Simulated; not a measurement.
# La2S2F2, r2SCAN: a self-consistent calculation at fixed positions

Program: an electronic-structure code (development build), plane waves with its own PAW datasets. The cell matches entry 1521890 of the Crystallography Open Database, at 1.030 times its volume per atom.

## Input

Lengths are in Å, energies in eV and positions fractional. Keys for the starting density, mixing and convergence are left out.

```yaml
crystal:
  lattice:
    - [4.084491, 0.0, 0.0]
    - [0.0, 4.084491, 0.0]
    - [0.0, 0.0, 7.074579]
  atoms:
    - { symbol: La, position: [0.25, 0.25, 0.23005] }
    - { symbol: La, position: [0.75, 0.75, 0.76995] }
    - { symbol: S, position: [0.25, 0.25, 0.6504] }
    - { symbol: S, position: [0.75, 0.75, 0.3496] }
    - { symbol: F, position: [0.75, 0.25, 0.0] }
    - { symbol: F, position: [0.25, 0.75, 0.0] }
kpoints:
  mp_grid: { grid: [5, 5, 3], shift: [0.5, 0.5, 0.0] }
magnetization:
  spin_polarized: false
scf:
  occupations: { method: fermi_dirac }
  lower_state_search: "off"
hamiltonian:
  pseudopotentials: { kind: paw }
  xc: r2scan
total_charge: -2
basis:
  ecutwfc: 500
```

## Result

- Free energy: -15951.2381 eV per cell, -2658.5397 eV per atom (its zero depends on the PAW datasets)
- Energy extrapolated to zero smearing: -15951.1635 eV per cell
- Valence electrons: 50
- k-points at the start of the run: 12
- Spin: not polarised

Electrons near each atom are the smooth valence density's integral over a sphere (radii in Å: La 1.40, S 1.32, F 0.96). The spheres may overlap, only waves up to 11 Å⁻¹ are summed, and the values aren't ionic charges.

| Atom | Electrons |
|---|---|
| La 1 | 8.40 |
| La 2 | 8.40 |
| S 3 | 5.55 |
| S 4 | 5.55 |
| F 5 | 6.78 |
| F 6 | 6.78 |

Long-wave Fourier components of the smooth valence density, as its integral over the cell times exp(-iG·r), in electrons:

| h k l | d, Å | Re | Im |
|---|---|---|---|
| 0 0 1 | 7.075 | 9.32 | 0.00 |
| 0 0 2 | 3.537 | -0.74 | 0.00 |
| 0 1 1 | 3.537 | -4.64 | 0.00 |
| 0 1 -1 | 3.537 | 4.64 | 0.00 |
| 1 0 1 | 3.537 | -4.64 | 0.00 |
| 1 0 -1 | 3.537 | 4.64 | 0.00 |
| 1 1 0 | 2.888 | -1.62 | 0.00 |
| 1 -1 0 | 2.888 | 1.62 | 0.00 |
| 0 1 2 | 2.674 | -5.73 | 0.00 |
| 0 1 -2 | 2.674 | 5.73 | 0.00 |
| 1 0 2 | 2.674 | -5.73 | 0.00 |
| 1 0 -2 | 2.674 | 5.73 | 0.00 |
| 1 1 1 | 2.674 | 11.9 | 0.00 |
| 1 1 -1 | 2.674 | 11.9 | 0.00 |

This state isn't known to be the ground state.
